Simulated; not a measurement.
# Hg2La2Rb2Se6, a composed functional: a self-consistent calculation at fixed positions

Program: an electronic-structure code (development build), plane waves with its own PAW datasets. The cell is a known structure type with other elements put in, then strained and with its atoms displaced. It was generated, and needn't be a real material.

## Input

Lengths are in Å, energies in eV and positions fractional. Keys for the starting density, mixing and convergence are left out.

```yaml
crystal:
  lattice:
    - [4.341895, -0.019854, -0.043954]
    - [2.20643, -7.842499, -0.124917]
    - [0.113928, -0.149295, -11.176707]
  atoms:
    - { symbol: Hg, position: [0.444238, 0.082928, 0.754341] }
    - { symbol: Hg, position: [0.552607, 0.897109, 0.25152] }
    - { symbol: La, position: [0.009335, 0.986051, 0.990166] }
    - { symbol: La, position: [0.983859, 0.002987, 0.505213] }
    - { symbol: Rb, position: [0.750291, 0.519194, 0.751158] }
    - { symbol: Rb, position: [0.256993, 0.483809, 0.255722] }
    - { symbol: Se, position: [0.371809, 0.272415, 0.944073] }
    - { symbol: Se, position: [0.671929, 0.735212, 0.440559] }
    - { symbol: Se, position: [0.643093, 0.730628, 0.051233] }
    - { symbol: Se, position: [0.369217, 0.256654, 0.554399] }
    - { symbol: Se, position: [0.064994, 0.874985, 0.755445] }
    - { symbol: Se, position: [0.930571, 0.120196, 0.254305] }
kpoints:
  mp_grid: { grid: [4, 3, 2], shift: [0.5, 0.5, 0.0] }
magnetization:
  spin_polarized: false
scf:
  occupations: { method: fermi_dirac }
  lower_state_search: "off"
hamiltonian:
  pseudopotentials: { kind: paw }
  xc: { exchange: b88, correlation: lyp }
basis:
  ecutwfc: 420
```

## Result

- Free energy: -79674.9847 eV per cell, -6639.5821 eV per atom (its zero depends on the PAW datasets)
- Energy extrapolated to zero smearing: -79674.9847 eV per cell
- Valence electrons: 176
- k-points at the start of the run: 12
- Spin: not polarised

Electrons near each atom are the smooth valence density's integral over a sphere (radii in Å: Hg 1.40, La 1.40, Rb 1.40, Se 1.40). The spheres may overlap, only waves up to 11 Å⁻¹ are summed, and the values aren't ionic charges.

| Atom | Electrons |
|---|---|
| Hg 1 | 18.71 |
| Hg 2 | 18.70 |
| La 3 | 8.19 |
| La 4 | 8.18 |
| Rb 5 | 7.45 |
| Rb 6 | 7.45 |
| Se 7 | 15.02 |
| Se 8 | 15.14 |
| Se 9 | 15.07 |
| Se 10 | 15.09 |
| Se 11 | 15.18 |
| Se 12 | 15.07 |

Long-wave Fourier components of the smooth valence density, as its integral over the cell times exp(-iG·r), in electrons:

| h k l | d, Å | Re | Im |
|---|---|---|---|
| 0 0 1 | 11.172 | 0.43 | 0.87 |
| 0 1 0 | 7.830 | 49.2 | 2.97 |
| 0 1 1 | 6.493 | 16.2 | 3.41 |
| 0 1 -1 | 6.334 | -18.6 | -0.26 |
| 0 0 2 | 5.586 | -17.0 | 5.42 |
| 0 1 2 | 4.605 | -25.5 | -0.34 |
| 0 1 -2 | 4.492 | -23.6 | -2.96 |
| 1 1 0 | 4.193 | -31.3 | 2.31 |
| 1 0 0 | 4.174 | -25.4 | 3.10 |
| 1 1 1 | 3.960 | -14.5 | -0.97 |
| 1 0 1 | 3.926 | 20.7 | -2.26 |
| 0 2 0 | 3.915 | -15.1 | 1.23 |
| 1 0 -1 | 3.894 | -25.0 | -1.80 |
| 1 1 -1 | 3.892 | 19.0 | -1.78 |

This state isn't known to be the ground state.
